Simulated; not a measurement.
# AsZn, PBE: a self-consistent calculation at fixed positions

Program: an electronic-structure code (development build), plane waves with its own PAW datasets. The system is an isolated atom, molecule or cluster in a periodic box.

## Input

Lengths are in Å, energies in eV and positions fractional. Keys for the starting density, mixing and convergence are left out.

```yaml
crystal:
  lattice:
    - [13.725411, 0.0, 0.0]
    - [0.0, 10.15788, 0.0]
    - [0.0, 0.0, 9.759942]
  atoms:
    - { symbol: As, position: [0.031257, 0.305154, 0.755016] }
    - { symbol: Zn, position: [0.232015, 0.355831, 0.860398] }
kpoints:
  mp_grid: { grid: [1, 1, 1], shift: [0.0, 0.0, 0.0] }
magnetization:
  spin_polarized: false
scf:
  occupations: { method: fermi_dirac }
  lower_state_search: "off"
hamiltonian:
  pseudopotentials: { kind: paw }
  xc: pbe
basis:
  ecutwfc: 420
```

## Result

- Free energy: -8170.5161 eV per cell, -4085.2580 eV per atom (its zero depends on the PAW datasets)
- Energy extrapolated to zero smearing: -8170.3228 eV per cell
- Valence electrons: 27
- k-points at the start of the run: 1
- Spin: not polarised

Electrons near each atom are the smooth valence density's integral over a sphere (radii in Å: As 1.40, Zn 1.40). The spheres may overlap, only waves up to 11 Å⁻¹ are summed, and the values aren't ionic charges.

| Atom | Electrons |
|---|---|
| As 1 | 13.49 |
| Zn 2 | 10.77 |

Long-wave Fourier components of the smooth valence density, as its integral over the cell times exp(-iG·r), in electrons:

| h k l | d, Å | Re | Im |
|---|---|---|---|
| 1 0 0 | 13.725 | 15.8 | -14.4 |
| 0 1 0 | 10.158 | -11.9 | -22.6 |
| 0 0 1 | 9.760 | 7.73 | 23.1 |
| 1 1 0 | 8.165 | -16.8 | -6.22 |
| 1 -1 0 | 8.165 | 5.87 | 21.8 |
| 1 0 1 | 7.954 | 12.5 | 7.61 |
| 1 0 -1 | 7.954 | -10.0 | -21.9 |
| 0 1 1 | 7.038 | 15.1 | -15.8 |
| 0 1 -1 | 7.038 | -24.0 | 3.94 |
| 2 0 0 | 6.863 | 2.07 | -7.80 |
| 1 1 1 | 6.263 | 1.11 | -10.8 |
| 1 1 -1 | 6.263 | -13.2 | 17.2 |
| 1 -1 1 | 6.263 | -14.3 | 9.16 |
| 1 -1 -1 | 6.263 | 23.9 | 1.35 |

This state isn't known to be the ground state.
